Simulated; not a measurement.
# O6W2, LDA with spin-orbit coupling: a self-consistent calculation at fixed positions

Program: an electronic-structure code (development build), plane waves with its own PAW datasets. The cell is strained, with displaced atoms. It was generated, and needn't be a real material.

## Input

Lengths are in Å, energies in eV and positions fractional. Keys for the starting density, mixing and convergence are left out.

```yaml
crystal:
  lattice:
    - [5.57620191, 0.24678127, -0.03903444]
    - [0.24678127, 5.469383, -0.06835347]
    - [-0.02630154, -0.04605681, 3.61482388]
  atoms:
    - { symbol: O, position: [0.25930414, 0.26462471, 0.4725408] }
    - { symbol: O, position: [0.74384373, 0.72548925, 0.52286007] }
    - { symbol: W, position: [0.23475906, 0.25363485, 0.92018291], spin: 1, spin_axis: [-0.00728, -0.01274, 0.99989] }
    - { symbol: W, position: [0.74017354, 0.75483671, 0.07778541], spin: 1, spin_axis: [-0.00728, -0.01274, 0.99989] }
    - { symbol: O, position: [0.9965988, 0.00376511, 0.97666951] }
    - { symbol: O, position: [0.5021949, 0.00921402, 0.99427364] }
    - { symbol: O, position: [0.49764797, 0.50215426, 0.97674919] }
    - { symbol: O, position: [0.0011427, 0.498221, 0.00668488] }
kpoints:
  mp_grid: { grid: [3, 4, 5], shift: [0.0, 0.5, 0.0] }
magnetization:
  noncollinear: true
  spin_orbit: true
scf:
  occupations: { method: fermi_dirac }
hamiltonian:
  pseudopotentials: { kind: paw_fr }
  xc: lda
basis:
  ecutwfc: 420
```

## Result

- Free energy: -23637.9323 eV per cell, -2954.7415 eV per atom (its zero depends on the PAW datasets)
- Energy extrapolated to zero smearing: -23637.9295 eV per cell
- Valence electrons: 64
- k-points at the start of the run: 60
- Spin: spinor wavefunctions, with every site's spin moment under 0.01 μB

Electrons near each atom are the smooth valence density's integral over a sphere (radii in Å: O 0.95, W 1.40). The spheres may overlap, only waves up to 11 Å⁻¹ are summed, and the values aren't ionic charges.

| Atom | Electrons |
|---|---|
| O 1 | 6.02 |
| O 2 | 6.03 |
| W 3 | 14.05 |
| W 4 | 13.88 |
| O 5 | 5.61 |
| O 6 | 5.78 |
| O 7 | 5.59 |
| O 8 | 5.83 |

Long-wave Fourier components of the smooth valence density, as its integral over the cell times exp(-iG·r), in electrons:

| h k l | d, Å | Re | Im |
|---|---|---|---|
| 1 0 0 | 5.559 | -0.20 | 0.09 |
| 0 1 0 | 5.452 | -1.30 | -0.50 |
| 1 1 0 | 4.078 | -28.4 | -0.86 |
| 1 -1 0 | 3.730 | 27.0 | 1.69 |
| 0 0 1 | 3.614 | 24.7 | 1.37 |
| 1 0 -1 | 3.047 | -4.83 | -0.12 |
| 0 1 -1 | 3.046 | -4.40 | -0.44 |
| 1 0 1 | 3.013 | 6.05 | 0.32 |
| 0 1 1 | 2.979 | 6.51 | -0.14 |
| 2 0 0 | 2.780 | -4.36 | -1.82 |
| 1 1 -1 | 2.742 | -3.50 | -1.47 |
| 0 2 0 | 2.726 | -4.19 | -0.51 |
| 1 1 1 | 2.668 | -2.71 | 1.11 |
| 1 -1 1 | 2.606 | 2.36 | 2.78 |

This state isn't known to be the ground state.
